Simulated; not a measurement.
# C2Pr2F2, r2SCAN +U with spin-orbit coupling: a self-consistent calculation at fixed positions

Program: an electronic-structure code (development build), plane waves with its own PAW datasets. The cell is a known structure type with other elements put in, at an estimated volume. It was generated, and needn't be a real material.

## Input

Lengths are in Å, energies in eV and positions fractional. Keys for the starting density, mixing and convergence are left out.

```yaml
crystal:
  lattice:
    - [3.600219, 0.0, 0.0]
    - [0.0, 3.600219, 0.0]
    - [0.0, 0.0, 6.298586]
  atoms:
    - { symbol: C, position: [0.25, 0.25, 0.6485] }
    - { symbol: C, position: [0.75, 0.75, 0.3515] }
    - { symbol: Pr, position: [0.25, 0.25, 0.231], spin: 2, spin_axis: [0.0, 0.0, 1.0] }
    - { symbol: Pr, position: [0.75, 0.75, 0.769], spin: -2, spin_axis: [0.0, 0.0, 1.0] }
    - { symbol: F, position: [0.75, 0.25, 0.0] }
    - { symbol: F, position: [0.25, 0.75, 0.0] }
kpoints:
  mp_grid: { grid: [5, 5, 3], shift: [0.5, 0.5, 0.5] }
magnetization:
  noncollinear: true
  spin_orbit: true
scf:
  occupations: { method: fermi_dirac }
hamiltonian:
  pseudopotentials: { kind: paw_fr }
  xc: r2scan
  hubbard:
    projectors: all-electron-ortho-atomic
    sites: [{ species: Pr, l: f, u_eff: 3.26 }]
basis:
  ecutwfc: 500
```

## Result

- Free energy: -15989.7610 eV per cell, -2664.9602 eV per atom (its zero depends on the PAW datasets)
- Energy extrapolated to zero smearing: -15989.7259 eV per cell
- Valence electrons: 48
- k-points at the start of the run: 75 (the crystal's symmetry wasn't imposed)
- Spin: spinor wavefunctions
- Total spin moment of the cell: about (0.0, 0.0, 0.0) μB

Electrons near each atom are the smooth valence density's integral over a sphere (radii in Å: C 1.06, Pr 1.40, F 0.96). The spheres may overlap, only waves up to 11 Å⁻¹ are summed, and the values aren't ionic charges. The spin moments are the program's own, under a smooth weight round each atom that overlaps its neighbours', so an atom can show some of a neighbour's spin and they needn't add up to the total.

| Atom | Electrons | Spin moment (x, y, z), μB |
|---|---|---|
| C 1 | 3.44 | 0.00, 0.00, 0.86 |
| C 2 | 3.44 | 0.00, 0.00, -0.86 |
| Pr 3 | 10.53 | 0.00, 0.00, 1.85 |
| Pr 4 | 10.53 | 0.00, 0.00, -1.85 |
| F 5 | 6.86 | 0.00, 0.00, 0.01 |
| F 6 | 6.86 | 0.00, 0.00, -0.01 |

Eigenvalues of the Hubbard occupation matrices (spin and orbital together):

- Pr 3 4f: 0.01 0.01 0.01 0.01 0.01 0.01 0.01 0.01 0.02 0.02 0.02 0.02 0.99 0.99
- Pr 4 4f: 0.01 0.01 0.01 0.01 0.01 0.01 0.01 0.01 0.02 0.02 0.02 0.02 0.99 0.99

Long-wave Fourier components of the smooth valence density, as its integral over the cell times exp(-iG·r), in electrons:

| h k l | d, Å | Re | Im |
|---|---|---|---|
| 0 0 1 | 6.299 | 11.3 | 0.00 |
| 0 0 2 | 3.149 | -2.02 | 0.00 |
| 0 1 1 | 3.126 | -7.82 | 0.00 |
| 0 1 -1 | 3.126 | 7.82 | 0.00 |
| 1 0 1 | 3.126 | -7.83 | 0.00 |
| 1 0 -1 | 3.126 | 7.83 | 0.00 |
| 1 1 0 | 2.546 | -2.33 | 0.00 |
| 1 -1 0 | 2.546 | 2.33 | 0.00 |
| 0 1 2 | 2.370 | -5.06 | 0.00 |
| 0 1 -2 | 2.370 | 5.06 | 0.00 |
| 1 0 2 | 2.370 | -5.02 | 0.00 |
| 1 0 -2 | 2.370 | 5.02 | 0.00 |
| 1 1 1 | 2.360 | 10.4 | 0.00 |
| 1 1 -1 | 2.360 | 10.4 | 0.00 |

This state isn't known to be the ground state. An open f shell has many self-consistent states, and a run often ends in a higher one.
